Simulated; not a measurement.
# Pd2Mn6N, PBE: a self-consistent calculation at fixed positions

Program: an electronic-structure code (development build), plane waves with its own PAW datasets. The cell is a crystal's, with a point defect. It was generated, and needn't be a real material.

## Input

Lengths are in Å, energies in eV and positions fractional. Keys for the starting density, mixing and convergence are left out.

```yaml
crystal:
  lattice:
    - [4.046719, -0.003173, -4.076006]
    - [0.002607, 4.066292, 0.00578]
    - [4.001348, 0.008387, 4.030635]
  atoms:
    - { symbol: Pd, position: [0.00706, 0.926495, 0.051481] }
    - { symbol: Pd, position: [0.486921, 0.037487, 0.495915] }
    - { symbol: Mn, position: [0.29072, 0.530257, 0.741044] }
    - { symbol: Mn, position: [0.789473, 0.551626, 0.24697] }
    - { symbol: Mn, position: [0.00043, 0.964194, 0.498879] }
    - { symbol: Mn, position: [0.494122, 0.95619, 0.980293] }
    - { symbol: Mn, position: [0.269176, 0.499325, 0.222964] }
    - { symbol: Mn, position: [0.762359, 0.468001, 0.724586] }
    - { symbol: "N", position: [0.499084, 0.479216, 0.998388] }
  symmetry: { detect: false, time_reversal: true }
kpoints:
  mp_grid: { grid: [3, 5, 3], shift: [0.5, 0.0, 0.5] }
magnetization:
  spin_polarized: true
scf:
  occupations: { method: cold, width: 0.0229 }
  lower_state_search: "off"
hamiltonian:
  pseudopotentials: { kind: paw }
  xc: pbe
total_charge: 1
basis:
  ecutwfc: 420
```

## Result

- Free energy: -37736.4579 eV per cell, -4192.9398 eV per atom (its zero depends on the PAW datasets)
- Energy extrapolated to zero smearing: -37736.4580 eV per cell
- Valence electrons: 130
- k-points at the start of the run: 23
- Spin: collinear
- Total spin moment of the cell: about -0.3 μB

Electrons near each atom are the smooth valence density's integral over a sphere (radii in Å: Pd 1.40, Mn 1.40, N 1.02). The spheres may overlap, only waves up to 11 Å⁻¹ are summed, and the values aren't ionic charges. The spin moments are the program's own, from other spheres that don't overlap.

| Atom | Electrons | Spin moment, μB |
|---|---|---|
| Pd 1 | 17.37 | 0.00 |
| Pd 2 | 17.20 | -0.01 |
| Mn 3 | 14.48 | -2.96 |
| Mn 4 | 14.36 | -3.37 |
| Mn 5 | 14.08 | 3.68 |
| Mn 6 | 14.51 | 2.98 |
| Mn 7 | 14.61 | 2.81 |
| Mn 8 | 14.08 | -3.44 |
| N 9 | 5.07 | -0.03 |

Long-wave Fourier components of the smooth valence density, as its integral over the cell times exp(-iG·r), in electrons:

| h k l | d, Å | Re | Im |
|---|---|---|---|
| 1 0 0 | 5.744 | -5.09 | -2.51 |
| 0 0 1 | 5.679 | 3.15 | -3.86 |
| 0 1 0 | 4.066 | -1.43 | 12.2 |
| 1 0 -1 | 4.053 | -0.25 | 6.47 |
| 1 0 1 | 4.024 | -1.29 | -12.3 |
| 1 -1 0 | 3.320 | 2.52 | -9.99 |
| 1 1 0 | 3.317 | 4.28 | 7.30 |
| 0 1 1 | 3.311 | -0.17 | 5.74 |
| 0 1 -1 | 3.302 | -9.96 | 11.4 |
| 1 -1 -1 | 2.875 | 7.12 | 13.3 |
| 2 0 0 | 2.872 | 8.26 | 15.3 |
| 1 1 -1 | 2.866 | 0.27 | -5.29 |
| 1 1 1 | 2.862 | 8.46 | 6.02 |
| 1 -1 1 | 2.858 | 1.47 | -3.09 |

This state isn't known to be the ground state.
